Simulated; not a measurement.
# Mn2ZrTeO6, r2SCAN +U: a self-consistent calculation at fixed positions

Program: an electronic-structure code (development build), plane waves with its own PAW datasets. The cell is a known structure type with other elements put in, at an estimated volume. It was generated, and needn't be a real material.

## Input

Lengths are in Å, energies in eV and positions fractional. Keys for the starting density, mixing and convergence are left out.

```yaml
crystal:
  lattice:
    - [5.268529, 0.0, 0.0]
    - [-2.634265, 4.562687, 0.0]
    - [-2.634265, 1.520896, 4.701816]
  atoms:
    - { symbol: Mn, position: [0.29, 0.71, 0.87] }
    - { symbol: Mn, position: [0.76, 0.24, 0.28] }
    - { symbol: Zr, position: [0.993, 0.007, 0.979] }
    - { symbol: Te, position: [0.5, 0.5, 0.5] }
    - { symbol: O, position: [0.126, 0.278, 0.231] }
    - { symbol: O, position: [0.722, 0.617, 0.231] }
    - { symbol: O, position: [0.383, 0.874, 0.231] }
    - { symbol: O, position: [0.228, 0.386, 0.728] }
    - { symbol: O, position: [0.614, 0.114, 0.728] }
    - { symbol: O, position: [0.886, 0.772, 0.728] }
kpoints:
  mp_grid: { grid: [4, 4, 4], shift: [0.0, 0.0, 0.0] }
magnetization:
  spin_polarized: false
scf:
  occupations: { method: fermi_dirac }
  lower_state_search: "off"
hamiltonian:
  pseudopotentials: { kind: paw }
  xc: r2scan
  hubbard:
    projectors: all-electron-ortho-atomic
    sites: [{ species: Mn, l: d, u_eff: 2.09 }]
basis:
  ecutwfc: 500
```

## Result

- Free energy: -22403.4336 eV per cell, -2240.3434 eV per atom (its zero depends on the PAW datasets)
- Energy extrapolated to zero smearing: -22403.3253 eV per cell
- Valence electrons: 94
- k-points at the start of the run: 14
- Spin: not polarised

Electrons near each atom are the smooth valence density's integral over a sphere (radii in Å: Mn 1.40, Zr 1.40, Te 1.40, O 0.95). The spheres may overlap, only waves up to 11 Å⁻¹ are summed, and the values aren't ionic charges.

| Atom | Electrons |
|---|---|
| Mn 1 | 14.62 |
| Mn 2 | 14.62 |
| Zr 3 | 10.61 |
| Te 4 | 14.62 |
| O 5 | 5.82 |
| O 6 | 5.82 |
| O 7 | 5.82 |
| O 8 | 5.81 |
| O 9 | 5.81 |
| O 10 | 5.81 |

Eigenvalues of the Hubbard occupation matrices (for one spin):

- Mn 1 3d: 0.11 0.11 0.87 0.87 0.89
- Mn 2 3d: 0.09 0.09 0.72 0.94 0.94

Long-wave Fourier components of the smooth valence density, as its integral over the cell times exp(-iG·r), in electrons:

| h k l | d, Å | Re | Im |
|---|---|---|---|
| 0 0 1 | 4.702 | 2.26 | -1.99 |
| 0 1 0 | 4.341 | -6.32 | -0.30 |
| 1 0 0 | 4.341 | -6.32 | 0.30 |
| 1 -1 -1 | 4.341 | -6.32 | -0.30 |
| 0 1 1 | 3.831 | -0.31 | 9.96 |
| 1 0 -1 | 3.831 | -0.31 | -9.96 |
| 1 -1 0 | 3.831 | -0.31 | 9.96 |
| 1 0 1 | 2.790 | 25.6 | -8.75 |
| 0 1 -1 | 2.790 | 25.6 | 8.75 |
| 1 -1 -2 | 2.790 | 25.6 | 8.75 |
| 1 1 0 | 2.634 | 20.8 | 0.28 |
| 2 -1 -1 | 2.634 | 20.8 | -0.28 |
| 1 -2 -1 | 2.634 | 20.8 | 0.28 |
| 0 1 2 | 2.400 | -8.69 | 6.43 |

This state isn't known to be the ground state.
